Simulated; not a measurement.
# TiTe2, r2SCAN: a self-consistent calculation at fixed positions

Program: an electronic-structure code (development build), plane waves with its own PAW datasets. The cell matches entry 1539677 of the Crystallography Open Database, at 1.047 times its volume per atom.

## Input

Lengths are in Å, energies in eV and positions fractional. Keys for the starting density, mixing and convergence are left out.

```yaml
crystal:
  lattice:
    - [3.822761, 0.0, 0.0]
    - [-1.911381, 3.310613, 0.0]
    - [0.0, 0.0, 6.626119]
  atoms:
    - { symbol: Ti, position: [0.0, 0.0, 0.0] }
    - { symbol: Te, position: [0.3333, 0.6667, 0.25] }
    - { symbol: Te, position: [0.6667, 0.3333, 0.75] }
kpoints:
  mp_grid: { grid: [5, 5, 3], shift: [0.0, 0.0, 0.5] }
magnetization:
  spin_polarized: false
scf:
  occupations: { method: methfessel_paxton, width: 0.079 }
  lower_state_search: "off"
hamiltonian:
  pseudopotentials: { kind: paw }
  xc: r2scan
basis:
  ecutwfc: 500
```

## Result

- Free energy: -16496.4791 eV per cell, -5498.8264 eV per atom (its zero depends on the PAW datasets)
- Energy extrapolated to zero smearing: -16496.4789 eV per cell
- Valence electrons: 44
- k-points at the start of the run: 24
- Spin: not polarised

Electrons near each atom are the smooth valence density's integral over a sphere (radii in Å: Ti 1.40, Te 1.40). The spheres may overlap, only waves up to 11 Å⁻¹ are summed, and the values aren't ionic charges.

| Atom | Electrons |
|---|---|
| Ti 1 | 10.79 |
| Te 2 | 14.19 |
| Te 3 | 14.19 |

Long-wave Fourier components of the smooth valence density, as its integral over the cell times exp(-iG·r), in electrons:

| h k l | d, Å | Re | Im |
|---|---|---|---|
| 0 0 1 | 6.626 | 10.5 | 0.00 |
| 0 0 2 | 3.313 | -12.6 | 0.00 |
| 1 0 0 | 3.311 | -2.42 | 0.00 |
| 0 1 0 | 3.311 | -2.42 | 0.00 |
| 1 -1 0 | 3.311 | -2.43 | 0.00 |
| 1 0 1 | 2.962 | -9.00 | 0.00 |
| 1 0 -1 | 2.962 | 23.2 | 0.00 |
| 0 1 1 | 2.962 | 23.2 | 0.00 |
| 0 1 -1 | 2.962 | -9.00 | 0.00 |
| 1 -1 1 | 2.962 | 23.2 | 0.00 |
| 1 -1 -1 | 2.962 | -8.99 | 0.00 |
| 0 1 2 | 2.342 | 13.0 | 0.00 |
| 0 1 -2 | 2.342 | 13.0 | 0.00 |
| 1 0 2 | 2.342 | 13.0 | 0.00 |

This state isn't known to be the ground state.
